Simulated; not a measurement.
# Ni2O4Ag4, r2SCAN: a self-consistent calculation at fixed positions

Program: an electronic-structure code (development build), plane waves with its own PAW datasets. The cell matches entry 1509682 of the Crystallography Open Database, at 0.977 times its volume per atom.

## Input

Lengths are in Å, energies in eV and positions fractional. Keys for the starting density, mixing and convergence are left out.

```yaml
crystal:
  lattice:
    - [5.00918982, 0.0, 0.0]
    - [4.17433147, -1.44601563, -7.96754661]
    - [4.17433147, 1.44601563, -7.96754661]
  atoms:
    - { symbol: Ni, position: [0.0, 0.0, 0.0], spin: 2.0 }
    - { symbol: Ni, position: [0.5, 0.5, 0.5], spin: 2.0 }
    - { symbol: O, position: [0.45275, 0.93665, 0.93665] }
    - { symbol: O, position: [0.95275, 0.43665, 0.43665] }
    - { symbol: O, position: [0.04725, 0.56335, 0.56335] }
    - { symbol: O, position: [0.54725, 0.06335, 0.06335] }
    - { symbol: Ag, position: [0.470535, 0.320565, 0.320565] }
    - { symbol: Ag, position: [0.970535, 0.820565, 0.820565] }
    - { symbol: Ag, position: [0.029465, 0.179435, 0.179435] }
    - { symbol: Ag, position: [0.529465, 0.679435, 0.679435] }
kpoints:
  mp_grid: { grid: [4, 6, 6], shift: [0.5, 0.5, 0.5] }
magnetization:
  spin_polarized: true
scf:
  occupations: { method: fermi_dirac }
hamiltonian:
  pseudopotentials: { kind: paw }
  xc: r2scan
basis:
  ecutwfc: 500
```

## Result

- Free energy: -44376.3568 eV per cell, -4437.6357 eV per atom (its zero depends on the PAW datasets)
- Energy extrapolated to zero smearing: -44376.3021 eV per cell
- Valence electrons: 136
- k-points at the start of the run: 42
- Spin: collinear
- Total spin moment of the cell: about 1.9 μB

Electrons near each atom are the smooth valence density's integral over a sphere (radii in Å: Ni 1.38, O 0.95, Ag 1.40). The spheres may overlap, only waves up to 11 Å⁻¹ are summed, and the values aren't ionic charges. The spin moments are the program's own, from other spheres that don't overlap.

| Atom | Electrons | Spin moment, μB |
|---|---|---|
| Ni 1 | 18.45 | 0.93 |
| Ni 2 | 18.45 | 0.93 |
| O 3 | 5.68 | -0.01 |
| O 4 | 5.68 | -0.01 |
| O 5 | 5.68 | -0.01 |
| O 6 | 5.68 | -0.01 |
| Ag 7 | 18.09 | -0.01 |
| Ag 8 | 18.09 | -0.01 |
| Ag 9 | 18.09 | -0.01 |
| Ag 10 | 18.09 | -0.01 |

Long-wave Fourier components of the smooth valence density, as the integral over the cell of the density times exp(-iG·r), in electrons:

| h k l | d, Å | Re | Im |
|---|---|---|---|
| 0 1 1 | 7.968 | 5.37 | 0.00 |
| 0 2 2 | 3.984 | 17.9 | 0.00 |
| 0 3 3 | 2.656 | 53.9 | 0.00 |
| 2 2 2 | 2.491 | 22.7 | 0.00 |
| 1 0 1 | 2.491 | 23.6 | 0.00 |
| 1 1 0 | 2.491 | 23.6 | 0.00 |
| 2 1 1 | 2.451 | -10.2 | 0.00 |
| 1 1 2 | 2.451 | -15.8 | 0.00 |
| 1 2 1 | 2.451 | -15.8 | 0.00 |
| 2 3 3 | 2.310 | 35.4 | 0.00 |
| 1 -1 0 | 2.310 | 32.5 | 0.00 |
| 1 0 -1 | 2.310 | 32.5 | 0.00 |
| 2 0 0 | 2.219 | 69.7 | 0.00 |
| 1 2 3 | 2.219 | 66.1 | 0.00 |

This state isn't known to be the ground state.
